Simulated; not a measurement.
# O2Ir2Cl6, a composed functional: a self-consistent calculation at fixed positions

Program: an electronic-structure code (development build), plane waves with its own PAW datasets. The cell is a known structure type with other elements put in, at an estimated volume. It was generated, and needn't be a real material.

## Input

Lengths are in Å, energies in eV and positions fractional. Keys for the starting density, mixing and convergence are left out.

```yaml
crystal:
  lattice:
    - [0.0, 3.567222, 0.0]
    - [7.791951, -1.783611, 0.0]
    - [3.453229, 0.0, -7.877892]
  atoms:
    - { symbol: O, position: [0.731, 0.462, 0.579] }
    - { symbol: O, position: [0.269, 0.538, 0.421] }
    - { symbol: Ir, position: [0.196, 0.392, 0.6849] }
    - { symbol: Ir, position: [0.804, 0.608, 0.3151] }
    - { symbol: Cl, position: [0.33, 0.66, 0.7505] }
    - { symbol: Cl, position: [0.67, 0.34, 0.2495] }
    - { symbol: Cl, position: [0.6169, 0.2338, 0.9341] }
    - { symbol: Cl, position: [0.3831, 0.7662, 0.0659] }
    - { symbol: Cl, position: [0.0479, 0.0958, 0.6497] }
    - { symbol: Cl, position: [0.9521, 0.9042, 0.3503] }
kpoints:
  mp_grid: { grid: [3, 2, 1], shift: [0, 0, 0] }
magnetization:
  spin_polarized: false
scf:
  occupations: { method: fermi_dirac, width: 0.0176 }
hamiltonian:
  pseudopotentials: { kind: paw }
  xc: { exchange: pbe, correlation: pbe, exx: { coeff: 0.231 } }
basis:
  ecutwfc: 420
```

## Result

The hybrid ran on the mesh above. Its free energy and density were then corrected to a 5×3×3 mesh, by adding the change that a PBE run showed between the two meshes.

- Free energy: -31478.7239 eV per cell, -3147.8724 eV per atom (its zero depends on the PAW datasets)
- Valence electrons: 88
- k-points at the start of the run: 4
- Spin: not polarised

Electrons near each atom are the smooth valence density's integral over a sphere (radii in Å: O 0.95, Ir 1.40, Cl 1.28). The spheres may overlap, only waves up to 11 Å⁻¹ are summed, and the values aren't ionic charges.

| Atom | Electrons |
|---|---|
| O 1 | 5.69 |
| O 2 | 5.69 |
| Ir 3 | 15.89 |
| Ir 4 | 15.89 |
| Cl 5 | 6.14 |
| Cl 6 | 6.14 |
| Cl 7 | 6.03 |
| Cl 8 | 6.03 |
| Cl 9 | 6.10 |
| Cl 10 | 6.10 |

Long-wave Fourier components of the smooth valence density, as its integral over the cell times exp(-iG·r), in electrons:

| h k l | d, Å | Re | Im |
|---|---|---|---|
| 0 0 1 | 7.878 | -18.3 | 0.00 |
| 0 1 0 | 7.136 | -29.6 | 0.00 |
| 0 1 1 | 6.825 | 32.5 | 0.00 |
| 0 1 -1 | 4.471 | -3.40 | 0.00 |
| 0 1 2 | 4.244 | -0.34 | 0.00 |
| 0 0 2 | 3.939 | -16.8 | 0.00 |
| 0 2 1 | 3.890 | -26.6 | 0.00 |
| 0 2 0 | 3.568 | 4.52 | 0.00 |
| 1 0 0 | 3.461 | 4.02 | 0.00 |
| 1 -1 0 | 3.461 | 4.01 | 0.00 |
| 0 2 2 | 3.413 | 11.6 | 0.00 |
| 1 0 1 | 3.289 | 9.06 | 0.00 |
| 1 -1 -1 | 3.289 | 9.05 | 0.00 |
| 1 0 -1 | 3.061 | -29.4 | 0.00 |

This state isn't known to be the ground state.
